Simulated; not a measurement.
# Na2Ge2Al2, PBE: a self-consistent calculation at fixed positions

Program: an electronic-structure code (development build), plane waves with its own PAW datasets. The cell is strained, with displaced atoms. It was generated, and needn't be a real material.

## Input

Lengths are in Å, energies in eV and positions fractional. Keys for the starting density, mixing and convergence are left out.

```yaml
crystal:
  lattice:
    - [4.078116, 0.041284, -0.02895]
    - [0.041284, 3.944092, -0.071365]
    - [-0.051635, -0.127288, 7.205615]
  atoms:
    - { symbol: Na, position: [0.283119, 0.271253, 0.622387] }
    - { symbol: Na, position: [0.719348, 0.785992, 0.374935] }
    - { symbol: Ge, position: [0.283578, 0.280761, 0.222728] }
    - { symbol: Ge, position: [0.741424, 0.724701, 0.791072] }
    - { symbol: Al, position: [0.744693, 0.21328, 0.008025] }
    - { symbol: Al, position: [0.287359, 0.703231, 0.000332] }
kpoints:
  mp_grid: { grid: [5, 5, 3], shift: [0.5, 0.0, 0.0] }
magnetization:
  spin_polarized: false
scf:
  occupations: { method: cold, width: 0.0122 }
  lower_state_search: "off"
hamiltonian:
  pseudopotentials: { kind: paw }
  xc: pbe
basis:
  ecutwfc: 420
```

## Result

- Free energy: -12638.1710 eV per cell, -2106.3618 eV per atom (its zero depends on the PAW datasets)
- Energy extrapolated to zero smearing: -12638.1710 eV per cell
- Valence electrons: 52
- k-points at the start of the run: 38
- Spin: not polarised

Electrons near each atom are the smooth valence density's integral over a sphere (radii in Å: Na 1.40, Ge 1.40, Al 1.40). The spheres may overlap, only waves up to 11 Å⁻¹ are summed, and the values aren't ionic charges.

| Atom | Electrons |
|---|---|
| Na 1 | 8.33 |
| Na 2 | 8.32 |
| Ge 3 | 13.22 |
| Ge 4 | 13.21 |
| Al 5 | 2.32 |
| Al 6 | 2.35 |

Long-wave Fourier components of the smooth valence density, as the integral over the cell of the density times exp(-iG·r), in electrons:

| h k l | d, Å | Re | Im |
|---|---|---|---|
| 0 0 1 | 7.202 | -1.78 | -0.47 |
| 1 0 0 | 4.077 | -6.31 | 0.29 |
| 0 1 0 | 3.942 | -3.36 | -0.07 |
| 0 0 2 | 3.601 | -17.4 | 1.60 |
| 1 0 -1 | 3.569 | 12.1 | -0.57 |
| 1 0 1 | 3.527 | -9.58 | 2.62 |
| 0 1 -1 | 3.510 | 9.47 | 2.46 |
| 0 1 1 | 3.407 | -11.8 | -0.36 |
| 1 1 0 | 2.863 | -29.8 | 4.28 |
| 1 -1 0 | 2.806 | 30.3 | 1.28 |
| 1 0 -2 | 2.717 | 22.1 | -0.21 |
| 0 1 -2 | 2.707 | 22.8 | -1.81 |
| 1 1 -1 | 2.693 | 1.58 | -1.41 |
| 1 0 2 | 2.681 | -17.8 | 0.78 |

This state isn't known to be the ground state.
